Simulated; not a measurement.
# CaSnB2O6, r2SCAN: a self-consistent calculation at fixed positions

Program: an electronic-structure code (development build), plane waves with its own PAW datasets. The cell matches entry 9009324 of the Crystallography Open Database, at 1.016 times its volume per atom.

## Input

Lengths are in Å, energies in eV and positions fractional. Keys for the starting density, mixing and convergence are left out.

```yaml
crystal:
  lattice:
    - [2.441875, 4.22945, 0.0]
    - [-2.441875, 4.22945, 0.0]
    - [-2.441875, 1.409813, 5.38841]
  atoms:
    - { symbol: Ca, position: [0.0, 0.0, 0.0] }
    - { symbol: Sn, position: [0.5, 0.0, 0.5] }
    - { symbol: B, position: [0.2395, 0.521, 0.7185] }
    - { symbol: B, position: [0.7605, 0.479, 0.2815] }
    - { symbol: O, position: [0.508, 0.219, 0.7251] }
    - { symbol: O, position: [0.273, 0.7829, 0.7251] }
    - { symbol: O, position: [0.9441, 0.5479, 0.7251] }
    - { symbol: O, position: [0.492, 0.781, 0.2749] }
    - { symbol: O, position: [0.727, 0.2171, 0.2749] }
    - { symbol: O, position: [0.0559, 0.4521, 0.2749] }
kpoints:
  mp_grid: { grid: [5, 5, 4], shift: [0.0, 0.5, 0.0] }
magnetization:
  spin_polarized: false
scf:
  occupations: { method: fermi_dirac, width: 0.0387 }
  lower_state_search: "off"
hamiltonian:
  pseudopotentials: { kind: paw }
  xc: r2scan
basis:
  ecutwfc: 500
```

## Result

- Free energy: -11595.6218 eV per cell, -1159.5622 eV per atom (its zero depends on the PAW datasets)
- Energy extrapolated to zero smearing: -11595.6218 eV per cell
- Valence electrons: 66
- k-points at the start of the run: 51
- Spin: not polarised

Electrons near each atom are the smooth valence density's integral over a sphere (radii in Å: Ca 1.40, Sn 1.40, B 1.15, O 0.95). The spheres may overlap, only waves up to 11 Å⁻¹ are summed, and the values aren't ionic charges.

| Atom | Electrons |
|---|---|
| Ca 1 | 8.48 |
| Sn 2 | 12.64 |
| B 3 | 5.22 |
| B 4 | 5.22 |
| O 5 | 5.93 |
| O 6 | 5.93 |
| O 7 | 5.93 |
| O 8 | 5.93 |
| O 9 | 5.93 |
| O 10 | 5.93 |

Long-wave Fourier components of the smooth valence density, as its integral over the cell times exp(-iG·r), in electrons:

| h k l | d, Å | Re | Im |
|---|---|---|---|
| 0 0 1 | 5.388 | -9.36 | 0.00 |
| 0 1 1 | 4.092 | -4.81 | 0.00 |
| 1 0 0 | 4.092 | -4.81 | 0.00 |
| 1 1 0 | 4.092 | -4.81 | 0.00 |
| 1 0 -1 | 3.747 | 7.28 | 0.00 |
| 0 1 0 | 3.747 | 7.28 | 0.00 |
| 1 1 1 | 3.747 | 7.28 | 0.00 |
| 0 1 2 | 2.922 | 21.0 | 0.00 |
| 1 0 1 | 2.922 | 21.0 | 0.00 |
| 1 1 -1 | 2.922 | 21.0 | 0.00 |
| 0 0 2 | 2.694 | -13.5 | 0.00 |
| 0 1 -1 | 2.569 | 1.49 | 0.00 |
| 1 0 -2 | 2.569 | 1.49 | 0.00 |
| 1 1 2 | 2.569 | 1.49 | 0.00 |

This state isn't known to be the ground state.
